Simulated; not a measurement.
# CsIO2, r2SCAN: a self-consistent calculation at fixed positions

Program: an electronic-structure code (development build), plane waves with its own PAW datasets. The system is an isolated atom, molecule or cluster in a periodic box.

## Input

Lengths are in Å, energies in eV and positions fractional. Keys for the starting density, mixing and convergence are left out.

```yaml
crystal:
  lattice:
    - [13.965615, 0.0, 0.0]
    - [0.0, 13.965615, 0.0]
    - [0.0, 0.0, 13.965615]
  atoms:
    - { symbol: Cs, position: [0.5, 0.5, 0.5] }
    - { symbol: I, position: [0.730496041, 0.5, 0.594691649] }
    - { symbol: O, position: [0.415234343, 0.646818425, 0.569646314] }
    - { symbol: O, position: [0.415234343, 0.353181575, 0.569646314] }
kpoints:
  mp_grid: { grid: [1, 1, 1], shift: [0.0, 0.0, 0.0] }
magnetization:
  spin_polarized: false
scf:
  occupations: { method: fermi_dirac }
  lower_state_search: "off"
hamiltonian:
  pseudopotentials: { kind: paw }
  xc: r2scan
basis:
  ecutwfc: 500
```

## Result

- Free energy: -14339.8029 eV per cell, -3584.9507 eV per atom (its zero depends on the PAW datasets)
- Energy extrapolated to zero smearing: -14339.4297 eV per cell
- Valence electrons: 38
- k-points at the start of the run: 1
- Spin: not polarised

Electrons near each atom are the smooth valence density's integral over a sphere (radii in Å: Cs 1.40, I 1.40, O 0.95). The spheres may overlap, only waves up to 11 Å⁻¹ are summed, and the values aren't ionic charges.

| Atom | Electrons |
|---|---|
| Cs 1 | 6.67 |
| I 2 | 14.94 |
| O 3 | 5.20 |
| O 4 | 5.20 |

Long-wave Fourier components of the smooth valence density, as its integral over the cell times exp(-iG·r), in electrons:

| h k l | d, Å | Re | Im |
|---|---|---|---|
| 0 0 1 | 13.966 | -32.9 | 14.6 |
| 0 1 0 | 13.966 | -32.0 | 0.00 |
| 1 0 0 | 13.966 | -20.6 | 10.2 |
| 0 1 1 | 9.875 | 27.5 | -12.1 |
| 0 1 -1 | 9.875 | 27.5 | 12.1 |
| 1 0 1 | 9.875 | 12.3 | -13.3 |
| 1 0 -1 | 9.875 | 25.0 | -2.12 |
| 1 1 0 | 9.875 | 15.8 | -12.3 |
| 1 -1 0 | 9.875 | 15.8 | -12.3 |
| 1 1 1 | 8.063 | -7.26 | 13.3 |
| 1 1 -1 | 8.063 | -21.5 | 5.87 |
| 1 -1 1 | 8.063 | -7.26 | 13.3 |
| 1 -1 -1 | 8.063 | -21.5 | 5.87 |
| 0 0 2 | 6.983 | 20.1 | -23.1 |

This state isn't known to be the ground state.
